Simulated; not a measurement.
# O10Tm3In2, a composed functional: a self-consistent calculation at fixed positions

Program: an electronic-structure code (development build), plane waves with its own PAW datasets. The cell is a known structure type with other elements put in, then strained and with its atoms displaced. It was generated, and needn't be a real material.

## Input

Lengths are in Å, energies in eV and positions fractional. Keys for the starting density, mixing and convergence are left out.

```yaml
crystal:
  lattice:
    - [3.832504, 3.809896, -0.003543]
    - [3.798782, -3.776024, 0.01839]
    - [2.939952, 0.031018, -6.183314]
  atoms:
    - { symbol: O, position: [0.662055, 0.656172, 0.547405] }
    - { symbol: O, position: [0.326879, 0.337445, 0.460725] }
    - { symbol: O, position: [0.908073, 0.920883, 0.732904] }
    - { symbol: O, position: [0.098007, 0.101839, 0.247127] }
    - { symbol: Tm, position: [0.225844, 0.794173, 0.484908] }
    - { symbol: Tm, position: [0.764578, 0.236148, 0.466408] }
    - { symbol: O, position: [0.406678, 0.892765, 0.777791] }
    - { symbol: O, position: [0.12587, 0.591009, 0.203173] }
    - { symbol: O, position: [0.623887, 0.156518, 0.19508] }
    - { symbol: O, position: [0.859405, 0.408022, 0.764903] }
    - { symbol: Tm, position: [0.013075, 0.005143, 0.996224] }
    - { symbol: In, position: [0.646157, 0.672969, 0.817706] }
    - { symbol: In, position: [0.342031, 0.348663, 0.188633] }
    - { symbol: O, position: [0.63495, 0.662077, 0.085274] }
    - { symbol: O, position: [0.31786, 0.338045, 0.920864] }
kpoints:
  mp_grid: { grid: [4, 4, 3], shift: [0.5, 0.0, 0.5] }
magnetization:
  spin_polarized: false
scf:
  occupations: { method: gaussian, width: 0.1845 }
  lower_state_search: "off"
hamiltonian:
  pseudopotentials: { kind: paw }
  xc: { exchange: slater, correlation: lda }
basis:
  ecutwfc: 420
```

## Result

- Free energy: -54501.8445 eV per cell, -3633.4563 eV per atom (its zero depends on the PAW datasets)
- Energy extrapolated to zero smearing: -54501.4557 eV per cell
- Valence electrons: 155
- k-points at the start of the run: 24
- Spin: not polarised

Electrons near each atom are the smooth valence density's integral over a sphere (radii in Å: O 0.95, Tm 1.40, In 1.40). The spheres may overlap, only waves up to 11 Å⁻¹ are summed, and the values aren't ionic charges.

| Atom | Electrons |
|---|---|
| O 1 | 5.57 |
| O 2 | 5.63 |
| O 3 | 5.81 |
| O 4 | 5.92 |
| Tm 5 | 20.77 |
| Tm 6 | 20.80 |
| O 7 | 5.68 |
| O 8 | 5.72 |
| O 9 | 5.66 |
| O 10 | 5.55 |
| Tm 11 | 20.94 |
| In 12 | 13.99 |
| In 13 | 14.21 |
| O 14 | 5.69 |
| O 15 | 5.59 |

Long-wave Fourier components of the smooth valence density, as its integral over the cell times exp(-iG·r), in electrons:

| h k l | d, Å | Re | Im |
|---|---|---|---|
| 0 0 1 | 6.189 | -7.64 | -5.37 |
| 1 0 0 | 5.118 | 8.94 | -1.99 |
| 0 1 0 | 5.090 | 11.5 | -2.53 |
| 1 0 1 | 4.767 | -9.29 | -3.20 |
| 0 1 1 | 4.718 | -14.9 | 1.99 |
| 1 -1 0 | 3.793 | 12.1 | -2.07 |
| 1 1 1 | 3.777 | 2.87 | -6.04 |
| 1 1 0 | 3.449 | 37.0 | -4.96 |
| 0 1 -1 | 3.440 | 27.4 | -2.24 |
| 1 0 -1 | 3.439 | 23.4 | -0.94 |
| 1 -1 1 | 3.242 | 47.6 | 9.40 |
| 1 -1 -1 | 3.225 | 47.2 | 0.04 |
| 1 0 2 | 3.130 | 11.4 | -2.16 |
| 0 1 2 | 3.109 | 18.0 | 3.75 |

This state isn't known to be the ground state.
